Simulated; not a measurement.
# Sr6Ga2N6, PBE: a self-consistent calculation at fixed positions

Program: an electronic-structure code (development build), plane waves with its own PAW datasets. The cell is strained, with displaced atoms. It was generated, and needn't be a real material.

## Input

Lengths are in Å, energies in eV and positions fractional. Keys for the starting density, mixing and convergence are left out.

```yaml
crystal:
  lattice:
    - [7.635212, -0.00246, 2.0e-05]
    - [-3.819736, 6.623087, -0.008132]
    - [1.4e-05, -0.00669, 5.448107]
  atoms:
    - { symbol: Sr, position: [0.339434, 0.292097, 0.250841] }
    - { symbol: Sr, position: [0.068221, 0.337271, 0.760196] }
    - { symbol: Sr, position: [0.700056, 0.095448, 0.249481] }
    - { symbol: Sr, position: [0.65374, 0.741149, 0.762455] }
    - { symbol: Sr, position: [0.905472, 0.641659, 0.269468] }
    - { symbol: Sr, position: [0.289802, 0.906266, 0.722227] }
    - { symbol: Ga, position: [0.323198, 0.644093, 0.257565] }
    - { symbol: Ga, position: [0.655905, 0.327414, 0.717729] }
    - { symbol: "N", position: [0.119096, 0.424237, 0.25346] }
    - { symbol: "N", position: [0.690391, 0.101259, 0.754062] }
    - { symbol: "N", position: [0.630778, 0.683036, 0.226923] }
    - { symbol: "N", position: [0.941826, 0.636863, 0.777747] }
    - { symbol: "N", position: [0.295599, 0.889995, 0.25296] }
    - { symbol: "N", position: [0.397085, 0.306986, 0.727148] }
kpoints:
  mp_grid: { grid: [3, 3, 4], shift: [0.0, 0.5, 0.5] }
magnetization:
  spin_polarized: false
scf:
  occupations: { method: fermi_dirac }
  lower_state_search: "off"
hamiltonian:
  pseudopotentials: { kind: paw }
  xc: pbe
basis:
  ecutwfc: 420
```

## Result

- Free energy: -31141.0982 eV per cell, -2224.3642 eV per atom (its zero depends on the PAW datasets)
- Energy extrapolated to zero smearing: -31141.0941 eV per cell
- Valence electrons: 116
- k-points at the start of the run: 18
- Spin: not polarised

Electrons near each atom are the smooth valence density's integral over a sphere (radii in Å: Sr 1.40, Ga 1.40, N 1.02). The spheres may overlap, only waves up to 11 Å⁻¹ are summed, and the values aren't ionic charges.

| Atom | Electrons |
|---|---|
| Sr 1 | 8.21 |
| Sr 2 | 8.11 |
| Sr 3 | 8.09 |
| Sr 4 | 8.11 |
| Sr 5 | 8.22 |
| Sr 6 | 8.17 |
| Ga 7 | 13.21 |
| Ga 8 | 12.61 |
| N 9 | 5.02 |
| N 10 | 4.79 |
| N 11 | 4.67 |
| N 12 | 4.60 |
| N 13 | 4.69 |
| N 14 | 4.71 |

Long-wave Fourier components of the smooth valence density, as the integral over the cell of the density times exp(-iG·r), in electrons:

| h k l | d, Å | Re | Im |
|---|---|---|---|
| 0 1 0 | 6.622 | -14.8 | 0.12 |
| 1 -1 0 | 6.617 | -12.9 | 0.31 |
| 1 0 0 | 6.613 | -13.4 | -1.03 |
| 0 0 1 | 5.448 | -3.27 | -0.42 |
| 0 1 -1 | 4.212 | -16.0 | -3.05 |
| 1 -1 1 | 4.208 | 18.2 | 2.07 |
| 1 0 -1 | 4.207 | 19.1 | 1.36 |
| 1 -1 -1 | 4.203 | -13.6 | 4.89 |
| 1 0 1 | 4.202 | -15.4 | 0.61 |
| 0 1 1 | 4.202 | 16.5 | 7.23 |
| 1 -2 0 | 3.823 | -8.77 | -2.14 |
| 1 1 0 | 3.821 | -4.08 | 5.80 |
| 2 -1 0 | 3.818 | 1.55 | 0.72 |
| 0 2 0 | 3.311 | -18.7 | -0.66 |

This state isn't known to be the ground state.
